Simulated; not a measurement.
# SrSb2O6, PBE: a self-consistent calculation at fixed positions

Program: an electronic-structure code (development build), plane waves with its own PAW datasets. The cell is strained, with displaced atoms. It was generated, and needn't be a real material.

## Input

Lengths are in Å, energies in eV and positions fractional. Keys for the starting density, mixing and convergence are left out.

```yaml
crystal:
  lattice:
    - [2.63855, 4.558874, -0.036478]
    - [-2.858762, 4.686013, 0.021321]
    - [-0.058823, -0.008906, 5.398073]
  atoms:
    - { symbol: Sr, position: [0.977853, 0.025834, 0.005959] }
    - { symbol: Sb, position: [0.350482, 0.32528, 0.519683] }
    - { symbol: Sb, position: [0.649946, 0.685087, 0.478173] }
    - { symbol: O, position: [0.390905, 0.620883, 0.30734] }
    - { symbol: O, position: [0.004961, 0.375296, 0.300448] }
    - { symbol: O, position: [0.615653, 0.000245, 0.31246] }
    - { symbol: O, position: [0.981324, 0.656948, 0.705299] }
    - { symbol: O, position: [0.635938, 0.357429, 0.697106] }
    - { symbol: O, position: [0.362893, 0.000172, 0.686274] }
kpoints:
  mp_grid: { grid: [4, 4, 4], shift: [0.0, 0.5, 0.5] }
magnetization:
  spin_polarized: false
scf:
  occupations: { method: cold, width: 0.0384 }
  lower_state_search: "off"
hamiltonian:
  pseudopotentials: { kind: paw }
  xc: pbe
basis:
  ecutwfc: 420
```

## Result

- Free energy: -19918.4075 eV per cell, -2213.1564 eV per atom (its zero depends on the PAW datasets)
- Energy extrapolated to zero smearing: -19918.4075 eV per cell
- Valence electrons: 76
- k-points at the start of the run: 32
- Spin: not polarised

Electrons near each atom are the smooth valence density's integral over a sphere (radii in Å: Sr 1.40, Sb 1.40, O 0.95). The spheres may overlap, only waves up to 11 Å⁻¹ are summed, and the values aren't ionic charges.

| Atom | Electrons |
|---|---|
| Sr 1 | 7.99 |
| Sb 2 | 13.87 |
| Sb 3 | 14.12 |
| O 4 | 5.83 |
| O 5 | 5.68 |
| O 6 | 5.83 |
| O 7 | 5.64 |
| O 8 | 5.79 |
| O 9 | 5.76 |

Long-wave Fourier components of the smooth valence density, as its integral over the cell times exp(-iG·r), in electrons:

| h k l | d, Å | Re | Im |
|---|---|---|---|
| 0 0 1 | 5.397 | -27.9 | -0.30 |
| 0 1 0 | 4.821 | -6.26 | -0.61 |
| 1 0 0 | 4.626 | -11.0 | 1.58 |
| 1 1 0 | 4.619 | -8.28 | -0.03 |
| 0 1 1 | 3.626 | 16.0 | -0.24 |
| 0 1 -1 | 3.566 | 12.2 | -2.05 |
| 1 0 -1 | 3.548 | 17.6 | -0.10 |
| 1 1 -1 | 3.516 | 19.1 | -0.97 |
| 1 1 1 | 3.502 | 12.9 | 0.62 |
| 1 0 1 | 3.478 | 20.1 | 1.57 |
| 1 -1 0 | 2.746 | 8.88 | 0.68 |
| 1 2 0 | 2.741 | 7.81 | -2.34 |
| 0 0 2 | 2.699 | 0.45 | 0.30 |
| 2 1 0 | 2.634 | 6.96 | 0.60 |

This state isn't known to be the ground state.
